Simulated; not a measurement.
# Be2Cr4Se8, PBEsol: a self-consistent calculation at fixed positions

Program: an electronic-structure code (development build), plane waves with its own PAW datasets. The cell is disordered. It was generated, and needn't be a real material.

## Input

Lengths are in Å, energies in eV and positions fractional. Keys for the starting density, mixing and convergence are left out.

```yaml
crystal:
  lattice:
    - [6.20475, 0.542912, 0.916701]
    - [0.203037, 6.930195, 0.58947]
    - [-0.785198, -0.841443, 6.476011]
  atoms:
    - { symbol: Be, position: [0.806738, 0.166025, 0.547941] }
    - { symbol: Be, position: [0.093045, 0.900676, 0.563817] }
    - { symbol: Cr, position: [0.021033, 0.473415, 0.046826] }
    - { symbol: Cr, position: [0.701067, 0.494112, 0.36017] }
    - { symbol: Cr, position: [0.137343, 0.036681, 0.089018] }
    - { symbol: Cr, position: [0.785389, 0.873342, 0.272629] }
    - { symbol: Se, position: [0.860948, 0.818731, 0.852101] }
    - { symbol: Se, position: [0.715485, 0.20319, 0.042463] }
    - { symbol: Se, position: [0.308115, 0.570332, 0.582741] }
    - { symbol: Se, position: [0.689546, 0.483375, 0.773248] }
    - { symbol: Se, position: [0.457199, 0.006532, 0.539204] }
    - { symbol: Se, position: [0.361909, 0.683004, 0.974997] }
    - { symbol: Se, position: [0.360742, 0.2714, 0.832942] }
    - { symbol: Se, position: [0.358402, 0.298221, 0.281802] }
kpoints:
  mp_grid: { grid: [3, 3, 3], shift: [0.5, 0.0, 0.5] }
magnetization:
  spin_polarized: false
scf:
  occupations: { method: fermi_dirac, width: 0.0549 }
  lower_state_search: "off"
hamiltonian:
  pseudopotentials: { kind: paw }
  xc: pbesol
basis:
  ecutwfc: 420
```

## Result

- Free energy: -56958.1184 eV per cell, -4068.4370 eV per atom (its zero depends on the PAW datasets)
- Energy extrapolated to zero smearing: -56958.0143 eV per cell
- Valence electrons: 188
- k-points at the start of the run: 14
- Spin: not polarised

Electrons near each atom are the smooth valence density's integral over a sphere (radii in Å: Be 1.31, Cr 1.40, Se 1.40). The spheres may overlap, only waves up to 11 Å⁻¹ are summed, and the values aren't ionic charges.

| Atom | Electrons |
|---|---|
| Be 1 | 1.40 |
| Be 2 | 1.46 |
| Cr 3 | 12.91 |
| Cr 4 | 12.91 |
| Cr 5 | 12.85 |
| Cr 6 | 12.90 |
| Se 7 | 14.85 |
| Se 8 | 14.96 |
| Se 9 | 14.92 |
| Se 10 | 15.02 |
| Se 11 | 14.89 |
| Se 12 | 14.87 |
| Se 13 | 14.98 |
| Se 14 | 14.92 |

Long-wave Fourier components of the smooth valence density, as its integral over the cell times exp(-iG·r), in electrons:

| h k l | d, Å | Re | Im |
|---|---|---|---|
| 0 1 0 | 6.893 | -17.1 | -8.42 |
| 0 0 1 | 6.569 | 27.0 | 1.89 |
| 1 0 0 | 6.243 | -24.5 | 1.54 |
| 1 1 0 | 4.953 | -1.18 | 19.0 |
| 0 1 -1 | 4.878 | 12.2 | 5.84 |
| 0 1 1 | 4.641 | -10.7 | -18.5 |
| 1 0 1 | 4.573 | 29.8 | -6.39 |
| 1 0 -1 | 4.479 | 20.0 | 13.5 |
| 1 -1 0 | 4.359 | 17.8 | -14.3 |
| 1 1 -1 | 3.992 | 13.4 | -3.60 |
| 1 1 1 | 3.919 | 10.5 | 7.28 |
| 1 -1 1 | 3.711 | 4.38 | -0.68 |
| 1 -1 -1 | 3.557 | -3.79 | 5.25 |
| 0 2 0 | 3.447 | 12.8 | 5.62 |

This state isn't known to be the ground state.
